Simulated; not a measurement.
# Si2Sc2Ru, PBE: a self-consistent calculation at fixed positions

Program: an electronic-structure code (development build), plane waves with its own PAW datasets. The cell is a known structure type with other elements put in, then strained and with its atoms displaced. It was generated, and needn't be a real material.

## Input

Lengths are in Å, energies in eV and positions fractional. Keys for the starting density, mixing and convergence are left out.

```yaml
crystal:
  lattice:
    - [0.021652, -0.005976, 3.97481]
    - [4.1117, -2.779183, 2.014687]
    - [4.132133, 2.841948, -1.968645]
  atoms:
    - { symbol: Si, position: [0.790391, 0.704217, 0.285831] }
    - { symbol: Si, position: [0.203406, 0.276921, 0.703246] }
    - { symbol: Sc, position: [0.46003, 0.732105, 0.697055] }
    - { symbol: Sc, position: [0.491747, 0.325166, 0.283735] }
    - { symbol: Ru, position: [0.034888, 0.972413, 0.026198] }
kpoints:
  mp_grid: { grid: [6, 4, 4], shift: [0.5, 0.5, 0.0] }
magnetization:
  spin_polarized: false
scf:
  occupations: { method: fermi_dirac }
  lower_state_search: "off"
hamiltonian:
  pseudopotentials: { kind: paw }
  xc: pbe
basis:
  ecutwfc: 420
```

## Result

- Free energy: -11425.4344 eV per cell, -2285.0869 eV per atom (its zero depends on the PAW datasets)
- Energy extrapolated to zero smearing: -11425.3757 eV per cell
- Valence electrons: 46
- k-points at the start of the run: 48
- Spin: not polarised

Electrons near each atom are the smooth valence density's integral over a sphere (radii in Å: Si 1.40, Sc 1.40, Ru 1.40). The spheres may overlap, only waves up to 11 Å⁻¹ are summed, and the values aren't ionic charges.

| Atom | Electrons |
|---|---|
| Si 1 | 3.65 |
| Si 2 | 3.49 |
| Sc 3 | 9.49 |
| Sc 4 | 9.52 |
| Ru 5 | 15.09 |

Long-wave Fourier components of the smooth valence density, as its integral over the cell times exp(-iG·r), in electrons:

| h k l | d, Å | Re | Im |
|---|---|---|---|
| 0 0 1 | 4.673 | 6.95 | -2.45 |
| 0 1 0 | 4.608 | 6.80 | 3.02 |
| 0 1 1 | 4.121 | 2.95 | 2.15 |
| 1 1 0 | 3.596 | 13.4 | -0.96 |
| 1 0 -1 | 3.565 | 10.3 | -0.33 |
| 1 1 -1 | 3.249 | -2.36 | 2.48 |
| 1 0 0 | 3.239 | -2.31 | -4.32 |
| 0 1 -1 | 2.807 | 18.5 | 0.17 |
| 1 1 1 | 2.569 | 16.9 | -1.40 |
| 1 2 0 | 2.552 | 16.4 | -0.67 |
| 1 0 -2 | 2.551 | 18.1 | 1.16 |
| 1 -1 -1 | 2.525 | 17.3 | 0.71 |
| 0 1 2 | 2.483 | 15.2 | -1.75 |
| 0 2 1 | 2.453 | 14.8 | -0.90 |

This state isn't known to be the ground state.
